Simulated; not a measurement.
# Pt4Ga4, PBE0: a self-consistent calculation at fixed positions

Program: an electronic-structure code (development build), plane waves with its own PAW datasets. The cell is a known structure type with other elements put in, then strained and with its atoms displaced. It was generated, and needn't be a real material.

## Input

Lengths are in Å, energies in eV and positions fractional. Keys for the starting density, mixing and convergence are left out.

```yaml
crystal:
  lattice:
    - [6.265879, -0.023233, 0.144878]
    - [-0.022761, 6.1269, -0.059962]
    - [0.077478, -0.032732, 3.344234]
  atoms:
    - { symbol: Pt, position: [0.200812, 0.015953, 0.189159] }
    - { symbol: Pt, position: [0.83947, 0.012434, 0.714179] }
    - { symbol: Pt, position: [0.612362, 0.499794, 0.712028] }
    - { symbol: Pt, position: [0.297605, 0.46102, 0.233367] }
    - { symbol: Ga, position: [0.571927, 0.216036, 0.278961] }
    - { symbol: Ga, position: [0.419554, 0.803719, 0.725108] }
    - { symbol: Ga, position: [0.067328, 0.302378, 0.764843] }
    - { symbol: Ga, position: [0.90865, 0.709346, 0.177908] }
kpoints:
  mp_grid: { grid: [2, 2, 4], shift: [0, 0, 0] }
magnetization:
  spin_polarized: false
scf:
  occupations: { method: fermi_dirac }
hamiltonian:
  pseudopotentials: { kind: paw }
  xc: pbe0
basis:
  ecutwfc: 420
```

## Result

The hybrid ran on the mesh above. Its free energy and density were then corrected to a 3×3×5 mesh, by adding the change that a PBE run showed between the two meshes.

- Free energy: -65226.4880 eV per cell, -8153.3110 eV per atom (its zero depends on the PAW datasets)
- Valence electrons: 124
- k-points at the start of the run: 12
- Spin: not polarised

Electrons near each atom are the smooth valence density's integral over a sphere (radii in Å: Pt 1.40, Ga 1.40). The spheres may overlap, only waves up to 11 Å⁻¹ are summed, and the values aren't ionic charges.

| Atom | Electrons |
|---|---|
| Pt 1 | 17.25 |
| Pt 2 | 17.22 |
| Pt 3 | 17.43 |
| Pt 4 | 17.39 |
| Ga 5 | 12.64 |
| Ga 6 | 12.46 |
| Ga 7 | 12.67 |
| Ga 8 | 12.07 |

Long-wave Fourier components of the smooth valence density, as its integral over the cell times exp(-iG·r), in electrons:

| h k l | d, Å | Re | Im |
|---|---|---|---|
| 1 0 0 | 6.261 | -3.75 | -5.60 |
| 0 1 0 | 6.126 | -0.03 | -6.86 |
| 1 -1 0 | 4.393 | 19.9 | 1.65 |
| 1 1 0 | 4.364 | 11.9 | 1.71 |
| 0 0 1 | 3.341 | 2.07 | 1.30 |
| 2 0 0 | 3.130 | -1.08 | 0.92 |
| 0 2 0 | 3.063 | 12.0 | 4.43 |
| 1 0 1 | 3.006 | -11.1 | -7.67 |
| 0 1 -1 | 2.957 | 4.56 | 2.13 |
| 0 1 1 | 2.910 | -2.42 | 3.47 |
| 1 0 -1 | 2.893 | 26.7 | -6.04 |
| 2 -1 0 | 2.795 | 19.7 | 8.62 |
| 2 1 0 | 2.780 | -32.0 | 9.20 |
| 1 -2 0 | 2.759 | -14.2 | -1.33 |

This state isn't known to be the ground state.
